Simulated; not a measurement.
# Y2In4As4, a composed functional: a self-consistent calculation at fixed positions

Program: an electronic-structure code (development build), plane waves with its own PAW datasets. The cell is a known structure type with other elements put in, at an estimated volume. It was generated, and needn't be a real material.

## Input

Lengths are in Å, energies in eV and positions fractional. Keys for the starting density, mixing and convergence are left out.

```yaml
crystal:
  lattice:
    - [4.200056, 0.0, 0.0]
    - [-2.100028, 3.637356, 0.0]
    - [0.0, 0.0, 17.860848]
  atoms:
    - { symbol: "Y", position: [0.0, 0.0, 0.5] }
    - { symbol: "Y", position: [0.0, 0.0, 0.0] }
    - { symbol: In, position: [0.6667, 0.3333, 0.32729] }
    - { symbol: In, position: [0.3334, 0.6667, 0.82729] }
    - { symbol: In, position: [0.6667, 0.3333, 0.17271] }
    - { symbol: In, position: [0.3333, 0.6666, 0.67271] }
    - { symbol: As, position: [0.3333, 0.6667, 0.39253] }
    - { symbol: As, position: [0.6666, 0.3333, 0.89253] }
    - { symbol: As, position: [0.3333, 0.6667, 0.10747] }
    - { symbol: As, position: [0.6667, 0.3334, 0.60747] }
kpoints:
  mp_grid: { grid: [3, 3, 1], shift: [0, 0, 0] }
magnetization:
  spin_polarized: false
scf:
  occupations: { method: methfessel_paxton, width: 0.0331 }
hamiltonian:
  pseudopotentials: { kind: paw }
  xc: { exchange: pbe, correlation: pbe, exx: { coeff: 0.161 } }
basis:
  ecutwfc: 420
```

## Result

The hybrid ran on the mesh above. Its free energy and density were then corrected to a 5×5×1 mesh, by adding the change that a PBE run showed between the two meshes.

- Free energy: -49532.0472 eV per cell, -4953.2047 eV per atom (its zero depends on the PAW datasets)
- Valence electrons: 134
- k-points at the start of the run: 4
- Spin: not polarised

Electrons near each atom are the smooth valence density's integral over a sphere (radii in Å: Y 1.40, In 1.40, As 1.40). The spheres may overlap, only waves up to 11 Å⁻¹ are summed, and the values aren't ionic charges.

| Atom | Electrons |
|---|---|
| Y 1 | 8.73 |
| Y 2 | 8.73 |
| In 3 | 11.49 |
| In 4 | 11.49 |
| In 5 | 11.49 |
| In 6 | 11.49 |
| As 7 | 14.16 |
| As 8 | 14.16 |
| As 9 | 14.16 |
| As 10 | 14.16 |

Long-wave Fourier components of the smooth valence density, as its integral over the cell times exp(-iG·r), in electrons:

| h k l | d, Å | Re | Im |
|---|---|---|---|
| 0 0 2 | 8.930 | 4.98 | 0.00 |
| 0 0 4 | 4.465 | -44.0 | 0.00 |
| 0 1 0 | 3.637 | -27.6 | 0.00 |
| 1 0 0 | 3.637 | -27.6 | 0.00 |
| 1 -1 0 | 3.637 | -27.7 | 0.00 |
| 0 1 1 | 3.564 | -2.18 | -0.01 |
| 0 1 -1 | 3.564 | 2.29 | 0.01 |
| 1 0 1 | 3.564 | 2.18 | -0.01 |
| 1 0 -1 | 3.564 | -2.29 | 0.01 |
| 1 -1 1 | 3.564 | -2.20 | 0.02 |
| 1 -1 -1 | 3.564 | 2.20 | -0.02 |
| 0 1 2 | 3.369 | 16.3 | 0.01 |
| 0 1 -2 | 3.369 | 16.5 | -0.01 |
| 1 0 2 | 3.369 | 16.3 | -0.01 |

This state isn't known to be the ground state.
